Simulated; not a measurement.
# PbGeS4Li2, a composed functional: a self-consistent calculation at fixed positions

Program: an electronic-structure code (development build), plane waves with its own PAW datasets. The cell is strained, with displaced atoms. It was generated, and needn't be a real material.

## Input

Lengths are in Å, energies in eV and positions fractional. Keys for the starting density, mixing and convergence are left out.

```yaml
crystal:
  lattice:
    - [-3.310477, 3.231652, 3.935574]
    - [3.321063, -3.270471, 3.977098]
    - [3.345763, 3.305758, -3.968201]
  atoms:
    - { symbol: Pb, position: [0.975273, 0.98407, 0.972056] }
    - { symbol: Ge, position: [0.504077, 0.509424, 0.018378] }
    - { symbol: S, position: [0.482707, 0.470831, 0.596009] }
    - { symbol: S, position: [0.534356, 0.110493, 0.990288] }
    - { symbol: S, position: [0.848857, 0.851649, 0.386644] }
    - { symbol: S, position: [0.130529, 0.540934, 0.979172] }
    - { symbol: Li, position: [0.73072, 0.239523, 0.493145] }
    - { symbol: Li, position: [0.262064, 0.750189, 0.49567] }
kpoints:
  mp_grid: { grid: [4, 4, 4], shift: [0.5, 0.5, 0.0] }
magnetization:
  spin_polarized: false
scf:
  occupations: { method: methfessel_paxton, width: 0.0127 }
  lower_state_search: "off"
hamiltonian:
  pseudopotentials: { kind: paw }
  xc: { exchange: { b88: 0.84, rpw86: 0.16 }, correlation: pbe }
basis:
  ecutwfc: 420
```

## Result

- Free energy: -20310.5478 eV per cell, -2538.8185 eV per atom (its zero depends on the PAW datasets)
- Energy extrapolated to zero smearing: -20310.5478 eV per cell
- Valence electrons: 58
- k-points at the start of the run: 32
- Spin: not polarised

Electrons near each atom are the smooth valence density's integral over a sphere (radii in Å: Pb 1.40, Ge 1.40, S 1.32, Li 1.40). The spheres may overlap, only waves up to 11 Å⁻¹ are summed, and the values aren't ionic charges.

| Atom | Electrons |
|---|---|
| Pb 1 | 11.77 |
| Ge 2 | 13.16 |
| S 3 | 5.28 |
| S 4 | 5.28 |
| S 5 | 5.41 |
| S 6 | 5.35 |
| Li 7 | 2.86 |
| Li 8 | 2.75 |

Long-wave Fourier components of the smooth valence density, as its integral over the cell times exp(-iG·r), in electrons:

| h k l | d, Å | Re | Im |
|---|---|---|---|
| 0 1 0 | 5.105 | -3.68 | 2.83 |
| 1 0 -1 | 5.091 | -3.34 | -1.85 |
| 0 1 -1 | 5.064 | -3.31 | -0.62 |
| 1 0 0 | 5.015 | -4.94 | 2.79 |
| 0 0 1 | 4.693 | 18.9 | 0.79 |
| 1 -1 0 | 4.643 | 18.4 | 1.06 |
| 1 1 -1 | 3.956 | 8.59 | 1.19 |
| 1 -1 -1 | 3.333 | 11.6 | 1.52 |
| 1 -1 1 | 3.268 | 11.6 | 0.72 |
| 1 1 -2 | 3.033 | 21.4 | 9.50 |
| 0 2 -1 | 3.025 | 20.7 | -8.77 |
| 1 1 0 | 3.017 | 19.3 | 9.11 |
| 2 0 -1 | 2.998 | 19.6 | -6.67 |
| 1 0 -2 | 2.793 | -2.09 | -7.88 |

This state isn't known to be the ground state.
